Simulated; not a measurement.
# Br6Cs2Ti2, r2SCAN: a self-consistent calculation at fixed positions

Program: an electronic-structure code (development build), plane waves with its own PAW datasets. The cell is a known structure type with other elements put in, at an estimated volume. It was generated, and needn't be a real material.

## Input

Lengths are in Å, energies in eV and positions fractional. Keys for the starting density, mixing and convergence are left out.

```yaml
crystal:
  lattice:
    - [3.74204939, 6.48141536, 0.0]
    - [-3.74204939, 6.48141536, 0.0]
    - [0.0, 0.0, 6.2365756]
  atoms:
    - { symbol: Br, position: [0.159, 0.159, 0.25] }
    - { symbol: Br, position: [0.841, 0.318, 0.75] }
    - { symbol: Br, position: [0.682, 0.159, 0.25] }
    - { symbol: Br, position: [0.841, 0.841, 0.75] }
    - { symbol: Br, position: [0.159, 0.682, 0.25] }
    - { symbol: Br, position: [0.318, 0.841, 0.75] }
    - { symbol: Cs, position: [0.3333, 0.3334, 0.75] }
    - { symbol: Cs, position: [0.6666, 0.6667, 0.25] }
    - { symbol: Ti, position: [0.0, 0.0, 0.0] }
    - { symbol: Ti, position: [0.0, 0.0, 0.5] }
kpoints:
  mp_grid: { grid: [3, 3, 3], shift: [0.0, 0.0, 0.5] }
magnetization:
  spin_polarized: false
scf:
  occupations: { method: fermi_dirac, width: 0.1179 }
  lower_state_search: "off"
hamiltonian:
  pseudopotentials: { kind: paw }
  xc: r2scan
basis:
  ecutwfc: 500
```

## Result

- Free energy: -33153.2426 eV per cell, -3315.3243 eV per atom (its zero depends on the PAW datasets)
- Energy extrapolated to zero smearing: -33152.9504 eV per cell
- Valence electrons: 84
- k-points at the start of the run: 8
- Spin: not polarised

Electrons near each atom are the smooth valence density's integral over a sphere (radii in Å: Br 1.40, Cs 1.40, Ti 1.40). The spheres may overlap, only waves up to 11 Å⁻¹ are summed, and the values aren't ionic charges.

| Atom | Electrons |
|---|---|
| Br 1 | 6.21 |
| Br 2 | 6.21 |
| Br 3 | 6.21 |
| Br 4 | 6.21 |
| Br 5 | 6.21 |
| Br 6 | 6.21 |
| Cs 7 | 6.68 |
| Cs 8 | 6.68 |
| Ti 9 | 10.94 |
| Ti 10 | 10.94 |

Long-wave Fourier components of the smooth valence density, as its integral over the cell times exp(-iG·r), in electrons:

| h k l | d, Å | Re | Im |
|---|---|---|---|
| 0 1 0 | 6.481 | 22.0 | 0.00 |
| 1 0 0 | 6.481 | 22.0 | 0.00 |
| 1 1 0 | 6.481 | 22.0 | 0.00 |
| 0 1 1 | 4.494 | 1.72 | 0.00 |
| 0 1 -1 | 4.494 | -1.72 | 0.00 |
| 1 0 1 | 4.494 | 1.72 | 0.00 |
| 1 0 -1 | 4.494 | -1.72 | 0.00 |
| 1 1 1 | 4.494 | -1.73 | 0.00 |
| 1 1 -1 | 4.494 | 1.73 | 0.00 |
| 1 -1 0 | 3.742 | 17.6 | 0.01 |
| 1 2 0 | 3.742 | 17.6 | 0.00 |
| 2 1 0 | 3.742 | 17.6 | 0.00 |
| 0 2 0 | 3.241 | 2.32 | 0.00 |
| 2 0 0 | 3.241 | 2.32 | 0.00 |

This state isn't known to be the ground state.
